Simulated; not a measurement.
# NdMg3, r2SCANh: a self-consistent calculation at fixed positions

Program: an electronic-structure code (development build), plane waves with its own PAW datasets. The cell matches entry 1523650 of the Crystallography Open Database, at 1.039 times its volume per atom.

## Input

Lengths are in Å, energies in eV and positions fractional. Keys for the starting density, mixing and convergence are left out.

```yaml
crystal:
  lattice:
    - [0.0, 3.742776, 3.742776]
    - [3.742776, 0.0, 3.742776]
    - [3.742776, 3.742776, 0.0]
  atoms:
    - { symbol: Nd, position: [0.0, 0.0, 0.0], spin: 3.0 }
    - { symbol: Mg, position: [0.5, 0.5, 0.5] }
    - { symbol: Mg, position: [0.25, 0.25, 0.25] }
    - { symbol: Mg, position: [0.75, 0.75, 0.75] }
kpoints:
  mp_grid: { grid: [3, 3, 3], shift: [0, 0, 0] }
magnetization:
  spin_polarized: true
scf:
  occupations: { method: fermi_dirac }
hamiltonian:
  pseudopotentials: { kind: paw }
  xc: r2scanh
basis:
  ecutwfc: 500
```

## Result

The hybrid ran on the mesh above. Its free energy and density were then corrected to a 4×4×4 mesh, by adding the change that an r2SCAN run showed between the two meshes.

- Free energy: -13124.0701 eV per cell, -3281.0175 eV per atom (its zero depends on the PAW datasets)
- Valence electrons: 44
- Spin: collinear
- Total spin moment of the cell: about 3.2 μB

Electrons near each atom are the smooth valence density's integral over a sphere (radii in Å: Nd 1.40, Mg 1.40). The spheres may overlap, only waves up to 11 Å⁻¹ are summed, and the values aren't ionic charges. The spin moments are the program's own, from other spheres that don't overlap.

| Atom | Electrons | Spin moment, μB |
|---|---|---|
| Nd 1 | 11.47 | 3.17 |
| Mg 2 | 8.82 | -0.05 |
| Mg 3 | 8.91 | 0.04 |
| Mg 4 | 8.91 | 0.04 |

Long-wave Fourier components of the smooth valence density, as its integral over the cell times exp(-iG·r), in electrons:

| h k l | d, Å | Re | Im |
|---|---|---|---|
| 0 0 1 | 4.322 | 1.03 | 0.00 |
| 0 1 0 | 4.322 | 1.02 | 0.00 |
| 1 0 0 | 4.322 | 1.03 | 0.00 |
| 1 1 1 | 4.322 | 1.02 | 0.00 |
| 0 1 1 | 3.743 | 0.40 | 0.00 |
| 1 0 1 | 3.743 | 0.41 | 0.00 |
| 1 1 0 | 3.743 | 0.40 | 0.00 |
| 0 1 -1 | 2.647 | 25.4 | 0.00 |
| 1 0 -1 | 2.647 | 25.4 | 0.00 |
| 1 1 2 | 2.647 | 25.4 | 0.00 |
| 1 2 1 | 2.647 | 25.4 | 0.00 |
| 1 -1 0 | 2.647 | 25.4 | 0.00 |
| 2 1 1 | 2.647 | 25.4 | 0.00 |
| 0 1 2 | 2.257 | -1.92 | 0.00 |

This state isn't known to be the ground state. A hybrid can settle in a wrong state on a partly filled d or f shell, so these values are doubtful.
